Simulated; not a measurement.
# O4V2Mn2, PBE with spin-orbit coupling: a self-consistent calculation at fixed positions

Program: an electronic-structure code (development build), plane waves with its own PAW datasets. The cell is a known structure type with other elements put in, at an estimated volume. It was generated, and needn't be a real material.

## Input

Lengths are in Å, energies in eV and positions fractional. Keys for the starting density, mixing and convergence are left out.

```yaml
crystal:
  lattice:
    - [3.316294, 0.0, 0.0]
    - [0.0, 3.316294, 0.0]
    - [0.0, 0.0, 6.881462]
  atoms:
    - { symbol: O, position: [0.75, 0.25, 0.0] }
    - { symbol: O, position: [0.25, 0.75, 0.0] }
    - { symbol: V, position: [0.25, 0.25, 0.6598], spin: 2, spin_axis: [0.0, 0.0, 1.0] }
    - { symbol: V, position: [0.75, 0.75, 0.3402], spin: -2, spin_axis: [0.0, 0.0, 1.0] }
    - { symbol: Mn, position: [0.25, 0.25, 0.0768], spin: 4.5, spin_axis: [0.0, 0.0, 1.0] }
    - { symbol: Mn, position: [0.75, 0.75, 0.9232], spin: -4.5, spin_axis: [0.0, 0.0, 1.0] }
    - { symbol: O, position: [0.25, 0.25, 0.3188] }
    - { symbol: O, position: [0.75, 0.75, 0.6812] }
kpoints:
  mp_grid: { grid: [5, 5, 3], shift: [0.5, 0.5, 0.0] }
magnetization:
  noncollinear: true
  spin_orbit: true
scf:
  occupations: { method: fermi_dirac, width: 0.0333 }
hamiltonian:
  pseudopotentials: { kind: paw_fr }
  xc: pbe
basis:
  ecutwfc: 420
```

## Result

- Free energy: -15884.2607 eV per cell, -1985.5326 eV per atom (its zero depends on the PAW datasets)
- Energy extrapolated to zero smearing: -15884.2461 eV per cell
- Valence electrons: 80
- k-points at the start of the run: 13
- Spin: spinor wavefunctions
- Total spin moment of the cell: about (0.0, 0.0, 0.0) μB

Electrons near each atom are the smooth valence density's integral over a sphere (radii in Å: O 0.95, V 1.40, Mn 1.40). The spheres may overlap, only waves up to 11 Å⁻¹ are summed, and the values aren't ionic charges. The spin moments are the program's own, under a smooth weight round each atom that overlaps its neighbours', so an atom can show some of a neighbour's spin and they needn't add up to the total.

| Atom | Electrons | Spin moment (x, y, z), μB |
|---|---|---|
| O 1 | 6.19 | 0.00, 0.00, 0.00 |
| O 2 | 6.19 | 0.00, 0.00, 0.00 |
| V 3 | 11.94 | 0.00, 0.00, 2.38 |
| V 4 | 11.94 | 0.00, 0.00, -2.38 |
| Mn 5 | 18.24 | 0.00, 0.00, 1.78 |
| Mn 6 | 18.24 | 0.00, 0.00, -1.78 |
| O 7 | 5.79 | 0.00, 0.00, 0.25 |
| O 8 | 5.79 | 0.00, 0.00, -0.25 |

Long-wave Fourier components of the smooth valence density, as its integral over the cell times exp(-iG·r), in electrons:

| h k l | d, Å | Re | Im |
|---|---|---|---|
| 0 0 1 | 6.881 | 18.4 | 0.00 |
| 0 0 2 | 3.441 | 8.39 | 0.00 |
| 0 1 1 | 2.987 | -3.52 | 0.00 |
| 0 1 -1 | 2.987 | 3.52 | 0.00 |
| 1 0 1 | 2.987 | -3.52 | 0.00 |
| 1 0 -1 | 2.987 | 3.52 | 0.00 |
| 0 1 2 | 2.388 | -21.6 | 0.00 |
| 0 1 -2 | 2.388 | 21.6 | 0.00 |
| 1 0 2 | 2.388 | -21.6 | 0.00 |
| 1 0 -2 | 2.388 | 21.6 | 0.00 |
| 1 1 0 | 2.345 | -31.2 | 0.00 |
| 1 -1 0 | 2.345 | 31.2 | 0.00 |
| 0 0 3 | 2.294 | 29.4 | 0.00 |
| 1 1 1 | 2.220 | 2.04 | 0.00 |

A later search on this cell and these settings reached a state 1.6 meV per atom lower, so the state above isn't the ground state.
